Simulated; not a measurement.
# Sn8P2, HSE06: a self-consistent calculation at fixed positions

Program: an electronic-structure code (development build), plane waves with its own PAW datasets. The cell is a known structure type with other elements put in, then strained and with its atoms displaced. It was generated, and needn't be a real material.

## Input

Lengths are in Å, energies in eV and positions fractional. Keys for the starting density, mixing and convergence are left out.

```yaml
crystal:
  lattice:
    - [4.410022, -0.0493, -0.021939]
    - [2.297742, -8.483586, -0.213901]
    - [0.033543, -0.164948, -7.016668]
  atoms:
    - { symbol: Sn, position: [0.19716, 0.621929, 0.972176] }
    - { symbol: Sn, position: [0.736566, 0.377324, 0.475963] }
    - { symbol: Sn, position: [0.817864, 0.3969, 0.071343] }
    - { symbol: Sn, position: [0.172868, 0.612484, 0.566729] }
    - { symbol: Sn, position: [0.640299, 0.83445, 0.743558] }
    - { symbol: Sn, position: [0.36524, 0.196333, 0.224917] }
    - { symbol: Sn, position: [0.99075, 0.015014, 0.036335] }
    - { symbol: Sn, position: [0.993824, 0.993855, 0.503202] }
    - { symbol: P, position: [0.44249, 0.258708, 0.747877] }
    - { symbol: P, position: [0.655329, 0.755225, 0.249687] }
kpoints:
  mp_grid: { grid: [3, 1, 2], shift: [0, 0, 0] }
magnetization:
  spin_polarized: false
scf:
  occupations: { method: cold, width: 0.0368 }
hamiltonian:
  pseudopotentials: { kind: paw }
  xc: hse06
basis:
  ecutwfc: 420
```

## Result

The hybrid ran on the mesh above. Its free energy and density were then corrected to a 4×2×3 mesh, by adding the change that a PBE run showed between the two meshes.

- Free energy: -49733.9899 eV per cell, -4973.3990 eV per atom (its zero depends on the PAW datasets)
- Valence electrons: 122
- k-points at the start of the run: 4
- Spin: not polarised

Electrons near each atom are the smooth valence density's integral over a sphere (radii in Å: Sn 1.40, P 1.39). The spheres may overlap, only waves up to 11 Å⁻¹ are summed, and the values aren't ionic charges.

| Atom | Electrons |
|---|---|
| Sn 1 | 12.17 |
| Sn 2 | 12.22 |
| Sn 3 | 12.25 |
| Sn 4 | 12.20 |
| Sn 5 | 12.17 |
| Sn 6 | 12.22 |
| Sn 7 | 12.08 |
| Sn 8 | 12.09 |
| P 9 | 4.10 |
| P 10 | 3.99 |

Long-wave Fourier components of the smooth valence density, as its integral over the cell times exp(-iG·r), in electrons:

| h k l | d, Å | Re | Im |
|---|---|---|---|
| 0 1 0 | 8.450 | -2.22 | -1.21 |
| 0 0 1 | 7.011 | 0.87 | -2.44 |
| 0 1 1 | 5.525 | -22.5 | -1.28 |
| 0 1 -1 | 5.274 | 21.7 | -0.44 |
| 1 1 0 | 4.289 | 14.1 | 6.57 |
| 1 0 0 | 4.244 | 14.2 | 3.48 |
| 0 2 0 | 4.225 | 6.43 | 1.70 |
| 0 2 1 | 3.697 | -4.09 | -5.36 |
| 1 1 1 | 3.693 | -13.5 | -4.33 |
| 1 0 -1 | 3.636 | 3.45 | -1.97 |
| 1 1 -1 | 3.625 | 4.60 | -0.93 |
| 1 0 1 | 3.625 | 1.24 | -5.84 |
| 0 2 -1 | 3.545 | 3.44 | -5.74 |
| 1 2 0 | 3.509 | -13.4 | -4.29 |

This state isn't known to be the ground state.
